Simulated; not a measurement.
# S7Pb4Mn, a composed functional: a self-consistent calculation at fixed positions

Program: an electronic-structure code (development build), plane waves with its own PAW datasets. The cell is a crystal's, with a point defect. It was generated, and needn't be a real material.

## Input

Lengths are in Å, energies in eV and positions fractional. Keys for the starting density, mixing and convergence are left out.

```yaml
crystal:
  lattice:
    - [-0.004094, 3.910031, -0.002699]
    - [6.339564, -1.961676, -0.004208]
    - [2.96682, 0.00467, -11.230745]
  atoms:
    - { symbol: S, position: [0.140449, 0.267352, 0.067198] }
    - { symbol: Pb, position: [0.873983, 0.74945, 0.9209] }
    - { symbol: Pb, position: [0.320416, 0.631837, 0.346613] }
    - { symbol: Pb, position: [0.679792, 0.364849, 0.661653] }
    - { symbol: Mn, position: [0.996754, 0.015698, 0.504299] }
    - { symbol: S, position: [0.940051, 0.932756, 0.307266] }
    - { symbol: S, position: [0.015483, 0.039613, 0.69573] }
    - { symbol: S, position: [0.262204, 0.503067, 0.852239] }
    - { symbol: S, position: [0.7302, 0.483412, 0.140596] }
    - { symbol: Pb, position: [0.362584, 0.704539, 0.54099] }
    - { symbol: S, position: [0.652439, 0.289946, 0.456318] }
    - { symbol: S, position: [0.494657, 0.996099, 0.997321] }
kpoints:
  mp_grid: { grid: [5, 3, 2], shift: [0.5, 0.5, 0.0] }
magnetization:
  spin_polarized: false
scf:
  occupations: { method: fermi_dirac }
  lower_state_search: "off"
hamiltonian:
  pseudopotentials: { kind: paw }
  xc: { exchange: { b88: 0.8, pbe: 0.2 }, correlation: vwn5 }
total_charge: 1
basis:
  ecutwfc: 420
```

## Result

- Free energy: -58543.6211 eV per cell, -4878.6351 eV per atom (its zero depends on the PAW datasets)
- Energy extrapolated to zero smearing: -58543.4251 eV per cell
- Valence electrons: 112
- k-points at the start of the run: 16
- Spin: not polarised

Electrons near each atom are the smooth valence density's integral over a sphere (radii in Å: S 1.32, Pb 1.40, Mn 1.40). The spheres may overlap, only waves up to 11 Å⁻¹ are summed, and the values aren't ionic charges.

| Atom | Electrons |
|---|---|
| S 1 | 4.82 |
| Pb 2 | 11.94 |
| Pb 3 | 12.13 |
| Pb 4 | 12.02 |
| Mn 5 | 14.41 |
| S 6 | 5.23 |
| S 7 | 5.31 |
| S 8 | 5.15 |
| S 9 | 5.03 |
| Pb 10 | 12.31 |
| S 11 | 5.31 |
| S 12 | 5.06 |

Long-wave Fourier components of the smooth valence density, as its integral over the cell times exp(-iG·r), in electrons:

| h k l | d, Å | Re | Im |
|---|---|---|---|
| 0 0 1 | 11.228 | -21.7 | 6.86 |
| 0 1 0 | 6.126 | -2.67 | 12.3 |
| 0 1 1 | 6.071 | 0.09 | 0.38 |
| 0 0 2 | 5.614 | 22.6 | 2.85 |
| 0 1 -1 | 4.878 | -10.2 | 0.15 |
| 0 1 2 | 4.796 | -6.89 | 7.68 |
| 0 0 3 | 3.743 | 2.13 | 8.72 |
| 1 -1 0 | 3.728 | 9.81 | 2.70 |
| 1 0 0 | 3.722 | 7.02 | 0.97 |
| 0 1 -2 | 3.694 | 31.2 | 6.57 |
| 0 1 3 | 3.635 | -24.7 | -1.04 |
| 1 -1 -1 | 3.622 | -7.82 | -11.5 |
| 1 0 1 | 3.620 | -6.77 | 8.43 |
| 1 -1 1 | 3.459 | 9.55 | -8.23 |

This state isn't known to be the ground state.
